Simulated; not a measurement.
# GdHfTe2Sm3Pd3Bi3, a composed functional: a self-consistent calculation at fixed positions

Program: an electronic-structure code (development build), plane waves with its own PAW datasets. The cell is a stack of two films. It was generated, and needn't be a real material.

## Input

Lengths are in Å, energies in eV and positions fractional. Keys for the starting density, mixing and convergence are left out.

```yaml
crystal:
  lattice:
    - [4.065268, -0.007162, 0.014312]
    - [1.057371, 7.940438, 0.011448]
    - [0.03944, 0.011085, 11.205901]
  atoms:
    - { symbol: Gd, position: [0.54127, 0.044974, 0.223244] }
    - { symbol: Hf, position: [0.210255, 0.62413, 0.068732] }
    - { symbol: Te, position: [0.090361, 0.79249, 0.29784] }
    - { symbol: Te, position: [0.918508, 0.344576, 0.142314] }
    - { symbol: Sm, position: [0.622556, 0.907345, 0.530303] }
    - { symbol: Sm, position: [0.602282, 0.51887, 0.783925] }
    - { symbol: Sm, position: [0.601884, 0.071888, 0.858226] }
    - { symbol: Pd, position: [0.590847, 0.322538, 0.540205] }
    - { symbol: Bi, position: [0.118966, 0.57482, 0.548406] }
    - { symbol: Bi, position: [0.16322, 0.199845, 0.425881] }
    - { symbol: Bi, position: [0.140764, 0.191968, 0.684877] }
    - { symbol: Pd, position: [0.14142, 0.333188, 0.928295] }
    - { symbol: Pd, position: [0.056906, 0.827725, 0.736477] }
kpoints:
  mp_grid: { grid: [5, 3, 2], shift: [0.5, 0.5, 0.0] }
magnetization:
  spin_polarized: false
scf:
  occupations: { method: fermi_dirac }
  lower_state_search: "off"
hamiltonian:
  pseudopotentials: { kind: paw }
  xc: { exchange: { slater: 0.24, rpw86: 0.76 }, correlation: pbe }
basis:
  ecutwfc: 420
```

## Result

- Free energy: -121593.2903 eV per cell, -9353.3300 eV per atom (its zero depends on the PAW datasets)
- Energy extrapolated to zero smearing: -121591.6198 eV per cell
- Valence electrons: 223
- k-points at the start of the run: 16
- Spin: not polarised

Electrons near each atom are the smooth valence density's integral over a sphere (radii in Å: Gd 1.40, Hf 1.40, Te 1.40, Sm 1.40, Pd 1.40, Bi 1.40). The spheres may overlap, only waves up to 11 Å⁻¹ are summed, and the values aren't ionic charges.

| Atom | Electrons |
|---|---|
| Gd 1 | 15.93 |
| Hf 2 | 23.69 |
| Te 3 | 14.23 |
| Te 4 | 14.21 |
| Sm 5 | 13.76 |
| Sm 6 | 13.69 |
| Sm 7 | 13.82 |
| Pd 8 | 17.61 |
| Bi 9 | 12.98 |
| Bi 10 | 13.16 |
| Bi 11 | 13.11 |
| Pd 12 | 17.43 |
| Pd 13 | 17.23 |

Long-wave Fourier components of the smooth valence density, as its integral over the cell times exp(-iG·r), in electrons:

| h k l | d, Å | Re | Im |
|---|---|---|---|
| 0 0 1 | 11.206 | -6.04 | 15.7 |
| 0 1 0 | 7.942 | -6.20 | -16.3 |
| 0 1 1 | 6.486 | -13.2 | -2.94 |
| 0 1 -1 | 6.474 | -27.8 | 8.05 |
| 0 0 2 | 5.603 | 0.95 | -18.3 |
| 0 1 2 | 4.582 | -22.1 | 3.29 |
| 0 1 -2 | 4.574 | -41.7 | -35.4 |
| 1 0 0 | 4.031 | 16.5 | -28.0 |
| 0 2 0 | 3.971 | -14.6 | 2.25 |
| 1 0 1 | 3.801 | 4.01 | -16.8 |
| 1 1 0 | 3.800 | -7.29 | 31.1 |
| 1 0 -1 | 3.785 | 16.1 | -9.00 |
| 0 2 1 | 3.745 | 3.62 | -11.0 |
| 0 2 -1 | 3.741 | 18.6 | -18.3 |

This state isn't known to be the ground state.
